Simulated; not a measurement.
# Lu2Te4C4, a composed functional: a self-consistent calculation at fixed positions

Program: an electronic-structure code (development build), plane waves with its own PAW datasets. The cell is a known structure type with other elements put in, at an estimated volume. It was generated, and needn't be a real material.

## Input

Lengths are in Å, energies in eV and positions fractional. Keys for the starting density, mixing and convergence are left out.

```yaml
crystal:
  lattice:
    - [6.834167, 0.0, 0.0]
    - [0.0, 6.834167, 0.0]
    - [0.0, 0.0, 4.427207]
  atoms:
    - { symbol: Lu, position: [0.0, 0.0, 0.0] }
    - { symbol: Lu, position: [0.5, 0.5, 0.0] }
    - { symbol: Te, position: [0.3629, 0.8629, 0.5] }
    - { symbol: Te, position: [0.1371, 0.3629, 0.5] }
    - { symbol: Te, position: [0.6371, 0.1371, 0.5] }
    - { symbol: Te, position: [0.8629, 0.6371, 0.5] }
    - { symbol: C, position: [0.1618, 0.6618, 0.5] }
    - { symbol: C, position: [0.3382, 0.1618, 0.5] }
    - { symbol: C, position: [0.8382, 0.3382, 0.5] }
    - { symbol: C, position: [0.6618, 0.8382, 0.5] }
kpoints:
  mp_grid: { grid: [2, 2, 2], shift: [0, 0, 0] }
magnetization:
  spin_polarized: false
scf:
  occupations: { method: fermi_dirac, width: 0.0189 }
hamiltonian:
  pseudopotentials: { kind: paw }
  xc:
    exchange: pbe
    correlation: pbe
    exx: { coeff: 0.344, omega: 0.138 }
basis:
  ecutwfc: 420
```

## Result

The hybrid ran on the mesh above. Its free energy and density were then corrected to a 3×3×4 mesh, by adding the change that a PBE run showed between the two meshes.

- Free energy: -58387.2134 eV per cell, -5838.7213 eV per atom (its zero depends on the PAW datasets)
- Valence electrons: 130
- k-points at the start of the run: 6
- Spin: not polarised

Electrons near each atom are the smooth valence density's integral over a sphere (radii in Å: Lu 1.40, Te 1.40, C 1.06). The spheres may overlap, only waves up to 11 Å⁻¹ are summed, and the values aren't ionic charges.

| Atom | Electrons |
|---|---|
| Lu 1 | 22.57 |
| Lu 2 | 22.57 |
| Te 3 | 14.72 |
| Te 4 | 14.72 |
| Te 5 | 14.72 |
| Te 6 | 14.72 |
| C 7 | 4.02 |
| C 8 | 4.02 |
| C 9 | 4.02 |
| C 10 | 4.02 |

Long-wave Fourier components of the smooth valence density, as its integral over the cell times exp(-iG·r), in electrons:

| h k l | d, Å | Re | Im |
|---|---|---|---|
| 1 1 0 | 4.832 | 16.7 | 0.00 |
| 1 -1 0 | 4.832 | 16.7 | 0.00 |
| 0 0 1 | 4.427 | -20.2 | 0.00 |
| 0 2 0 | 3.417 | 25.4 | 0.00 |
| 2 0 0 | 3.417 | 25.4 | 0.00 |
| 1 1 1 | 3.264 | 55.3 | 0.00 |
| 1 1 -1 | 3.264 | 55.3 | 0.00 |
| 1 -1 1 | 3.264 | 55.3 | 0.00 |
| 1 -1 -1 | 3.264 | 55.3 | 0.00 |
| 1 2 0 | 3.056 | 21.0 | 0.00 |
| 1 -2 0 | 3.056 | -21.0 | 0.00 |
| 2 1 0 | 3.056 | -21.0 | 0.00 |
| 2 -1 0 | 3.056 | 21.0 | 0.00 |
| 0 2 1 | 2.705 | 40.9 | 0.00 |

This state isn't known to be the ground state.
